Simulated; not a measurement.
# Rh2BaB2, r2SCAN +U: a self-consistent calculation at fixed positions

Program: an electronic-structure code (development build), plane waves with its own PAW datasets. The cell is strained, with displaced atoms. It was generated, and needn't be a real material.

## Input

Lengths are in Å, energies in eV and positions fractional. Keys for the starting density, mixing and convergence are left out.

```yaml
crystal:
  lattice:
    - [-0.002288, 4.020392, -0.036363]
    - [4.006527, -0.002288, -0.017234]
    - [2.026882, 2.061297, -5.636737]
  atoms:
    - { symbol: Rh, position: [0.758743, 0.278349, 0.472922] }
    - { symbol: Rh, position: [0.271683, 0.79979, 0.465718] }
    - { symbol: Ba, position: [0.00478, 0.010078, 0.02629] }
    - { symbol: B, position: [0.257214, 0.320485, 0.395137] }
    - { symbol: B, position: [0.673509, 0.721378, 0.608515] }
kpoints:
  mp_grid: { grid: [5, 5, 3], shift: [0.0, 0.5, 0.0] }
magnetization:
  spin_polarized: false
scf:
  occupations: { method: gaussian, width: 0.0119 }
  lower_state_search: "off"
hamiltonian:
  pseudopotentials: { kind: paw }
  xc: r2scan
  hubbard:
    projectors: all-electron-ortho-atomic
    sites: [{ species: Rh, l: d, u_eff: 1.69 }]
basis:
  ecutwfc: 500
```

## Result

- Free energy: -19107.8492 eV per cell, -3821.5698 eV per atom (its zero depends on the PAW datasets)
- Energy extrapolated to zero smearing: -19107.8492 eV per cell
- Valence electrons: 50
- k-points at the start of the run: 38
- Spin: not polarised

Electrons near each atom are the smooth valence density's integral over a sphere (radii in Å: Rh 1.40, Ba 1.40, B 1.15). The spheres may overlap, only waves up to 11 Å⁻¹ are summed, and the values aren't ionic charges.

| Atom | Electrons |
|---|---|
| Rh 1 | 16.82 |
| Rh 2 | 16.78 |
| Ba 3 | 7.39 |
| B 4 | 3.24 |
| B 5 | 2.83 |

Eigenvalues of the Hubbard occupation matrices (for one spin):

- Rh 1 4d: 0.71 0.79 0.86 0.90 0.91
- Rh 2 4d: 0.71 0.79 0.87 0.89 0.90

Long-wave Fourier components of the smooth valence density, as its integral over the cell times exp(-iG·r), in electrons:

| h k l | d, Å | Re | Im |
|---|---|---|---|
| 0 0 1 | 5.609 | -25.9 | -6.79 |
| 1 0 1 | 3.807 | 3.80 | -1.22 |
| 0 1 1 | 3.784 | 2.30 | -0.89 |
| 0 1 0 | 3.763 | 5.36 | -0.55 |
| 1 0 0 | 3.762 | 2.86 | -0.23 |
| 1 -1 0 | 2.840 | -14.9 | -2.07 |
| 1 1 1 | 2.836 | -14.8 | 2.48 |
| 0 0 2 | 2.804 | 21.7 | 6.68 |
| 1 0 2 | 2.763 | 4.79 | -0.62 |
| 0 1 2 | 2.746 | 4.98 | -1.36 |
| 0 1 -1 | 2.722 | 3.01 | 0.85 |
| 1 0 -1 | 2.713 | 5.60 | 0.44 |
| 1 1 2 | 2.551 | 19.2 | -0.27 |
| 1 -1 1 | 2.540 | 18.2 | 5.36 |

This state isn't known to be the ground state.
